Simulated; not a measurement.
# O6NiMoSr2F, r2SCAN: a self-consistent calculation at fixed positions

Program: an electronic-structure code (development build), plane waves with its own PAW datasets. The cell is a crystal's, with a point defect. It was generated, and needn't be a real material.

## Input

Lengths are in Å, energies in eV and positions fractional. Keys for the starting density, mixing and convergence are left out.

```yaml
crystal:
  lattice:
    - [-0.084793, 5.880341, -0.02941]
    - [5.749161, -0.084793, 0.03989]
    - [2.803807, 2.918695, -4.066447]
  atoms:
    - { symbol: O, position: [0.246298, 0.234332, 0.509543], spin: 0.0 }
    - { symbol: O, position: [0.781982, 0.768741, 0.482053], spin: 0.0 }
    - { symbol: Ni, position: [0.507463, 0.503455, 0.993559], spin: 2.0 }
    - { symbol: Mo, position: [0.005533, 0.013559, 0.99213], spin: 2.0 }
    - { symbol: Sr, position: [0.743937, 0.239926, 0.515027], spin: 0.0 }
    - { symbol: Sr, position: [0.232689, 0.7373, 0.502046], spin: 0.0 }
    - { symbol: O, position: [0.230167, 0.297564, 0.986493], spin: 0.0 }
    - { symbol: O, position: [0.291538, 0.791828, 0.990888], spin: 0.0 }
    - { symbol: O, position: [0.80303, 0.738583, 0.972219], spin: 0.0 }
    - { symbol: O, position: [0.745068, 0.222202, 0.9958], spin: 0.0 }
    - { symbol: F, position: [0.552551, 0.550901, 0.227694], spin: 0.0 }
kpoints:
  mp_grid: { grid: [4, 4, 5], shift: [0.0, 0.5, 0.0] }
magnetization:
  spin_polarized: true
scf:
  occupations: { method: fermi_dirac, width: 0.0145 }
hamiltonian:
  pseudopotentials: { kind: paw }
  xc: r2scan
total_charge: 1
basis:
  ecutwfc: 500
```

## Result

- Free energy: -22154.1665 eV per cell, -2014.0151 eV per atom (its zero depends on the PAW datasets)
- Energy extrapolated to zero smearing: -22154.1665 eV per cell
- Valence electrons: 94
- k-points at the start of the run: 40
- Spin: collinear
- Total spin moment of the cell: about 2.0 μB

Electrons near each atom are the smooth valence density's integral over a sphere (radii in Å: O 0.95, Ni 1.38, Mo 1.40, Sr 1.40, F 0.96). The spheres may overlap, only waves up to 11 Å⁻¹ are summed, and the values aren't ionic charges. The spin moments are the program's own, from other spheres that don't overlap.

| Atom | Electrons | Spin moment, μB |
|---|---|---|
| O 1 | 5.69 | 0.06 |
| O 2 | 5.64 | 0.05 |
| Ni 3 | 18.50 | 1.53 |
| Mo 4 | 12.84 | 0.01 |
| Sr 5 | 7.94 | 0.00 |
| Sr 6 | 7.97 | 0.00 |
| O 7 | 5.63 | 0.03 |
| O 8 | 5.62 | 0.06 |
| O 9 | 6.02 | 0.00 |
| O 10 | 5.65 | 0.04 |
| F 11 | 7.20 | 0.04 |

Long-wave Fourier components of the smooth valence density, as its integral over the cell times exp(-iG·r), in electrons:

| h k l | d, Å | Re | Im |
|---|---|---|---|
| 1 0 1 | 4.788 | -4.89 | 6.15 |
| 1 0 0 | 4.744 | -8.53 | 1.95 |
| 0 1 0 | 4.726 | -9.68 | 1.36 |
| 0 1 1 | 4.665 | -4.02 | 5.12 |
| 1 -1 0 | 4.170 | 27.5 | 0.12 |
| 0 0 1 | 4.071 | 23.2 | -2.56 |
| 1 1 1 | 4.051 | 19.2 | -8.40 |
| 2 0 1 | 2.939 | 19.2 | -3.65 |
| 1 -1 1 | 2.938 | 20.5 | -2.72 |
| 1 -1 -1 | 2.889 | 20.1 | 5.71 |
| 1 1 0 | 2.876 | 24.1 | -2.09 |
| 0 2 1 | 2.873 | 19.3 | -3.35 |
| 1 1 2 | 2.868 | 15.1 | 1.57 |
| 2 -1 1 | 2.530 | 0.07 | 5.50 |

This state isn't known to be the ground state.
